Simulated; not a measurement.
# Fe4As8, a composed functional: a self-consistent calculation at fixed positions

Program: an electronic-structure code (development build), plane waves with its own PAW datasets. The cell is a slab in vacuum. It was generated, and needn't be a real material.

## Input

Lengths are in Å, energies in eV and positions fractional. Keys for the starting density, mixing and convergence are left out.

```yaml
crystal:
  lattice:
    - [3.305842, 0.0, 0.0]
    - [-0.082573, -6.996363, 0.0]
    - [0.0, 0.0, 18.441354]
  atoms:
    - { symbol: Fe, position: [0.03708, 0.318835, 0.137329] }
    - { symbol: Fe, position: [0.042395, 0.737733, 0.330109] }
    - { symbol: Fe, position: [0.522711, 0.803391, 0.140057] }
    - { symbol: Fe, position: [0.545469, 0.26127, 0.332544] }
    - { symbol: As, position: [0.020977, 0.60752, 0.112455] }
    - { symbol: As, position: [0.069972, 0.051153, 0.308567] }
    - { symbol: As, position: [0.479725, 0.922636, 0.026457] }
    - { symbol: As, position: [0.530572, 0.353631, 0.216849] }
    - { symbol: As, position: [0.03282, 0.013968, 0.170487] }
    - { symbol: As, position: [0.073904, 0.439832, 0.355756] }
    - { symbol: As, position: [0.537117, 0.268015, 0.058485] }
    - { symbol: As, position: [0.557475, 0.700202, 0.241226] }
kpoints:
  mp_grid: { grid: [5, 3, 1], shift: [0.0, 0.5, 0.0] }
magnetization:
  spin_polarized: false
scf:
  occupations: { method: gaussian, width: 0.078 }
  lower_state_search: "off"
hamiltonian:
  pseudopotentials: { kind: paw }
  xc: { exchange: r2scan, correlation: pbe }
basis:
  ecutwfc: 500
```

## Result

- Free energy: -56845.0331 eV per cell, -4737.0861 eV per atom (its zero depends on the PAW datasets)
- Energy extrapolated to zero smearing: -56845.0145 eV per cell
- Valence electrons: 184
- k-points at the start of the run: 8
- Spin: not polarised

Electrons near each atom are the smooth valence density's integral over a sphere (radii in Å: Fe 1.40, As 1.40). The spheres may overlap, only waves up to 11 Å⁻¹ are summed, and the values aren't ionic charges.

| Atom | Electrons |
|---|---|
| Fe 1 | 17.26 |
| Fe 2 | 16.18 |
| Fe 3 | 17.27 |
| Fe 4 | 16.87 |
| As 5 | 14.67 |
| As 6 | 14.53 |
| As 7 | 13.98 |
| As 8 | 14.62 |
| As 9 | 14.48 |
| As 10 | 14.78 |
| As 11 | 14.27 |
| As 12 | 14.77 |

Long-wave Fourier components of the smooth valence density, as its integral over the cell times exp(-iG·r), in electrons:

| h k l | d, Å | Re | Im |
|---|---|---|---|
| 0 0 1 | 18.441 | 41.1 | -137 |
| 0 0 2 | 9.221 | -44.0 | -28.2 |
| 0 1 0 | 6.996 | -2.26 | -6.59 |
| 0 1 1 | 6.541 | 5.95 | 9.71 |
| 0 1 -1 | 6.541 | 14.6 | -3.53 |
| 0 0 3 | 6.147 | 15.5 | -17.7 |
| 0 1 2 | 5.574 | 13.1 | -5.53 |
| 0 1 -2 | 5.574 | 1.65 | 2.50 |
| 0 1 3 | 4.618 | -0.67 | -1.97 |
| 0 1 -3 | 4.618 | 12.0 | -14.2 |
| 0 0 4 | 4.610 | -33.7 | -34.0 |
| 0 1 4 | 3.850 | 9.47 | 3.24 |
| 0 1 -4 | 3.850 | 23.0 | 7.16 |
| 0 0 5 | 3.688 | -18.4 | 37.0 |

This state isn't known to be the ground state.
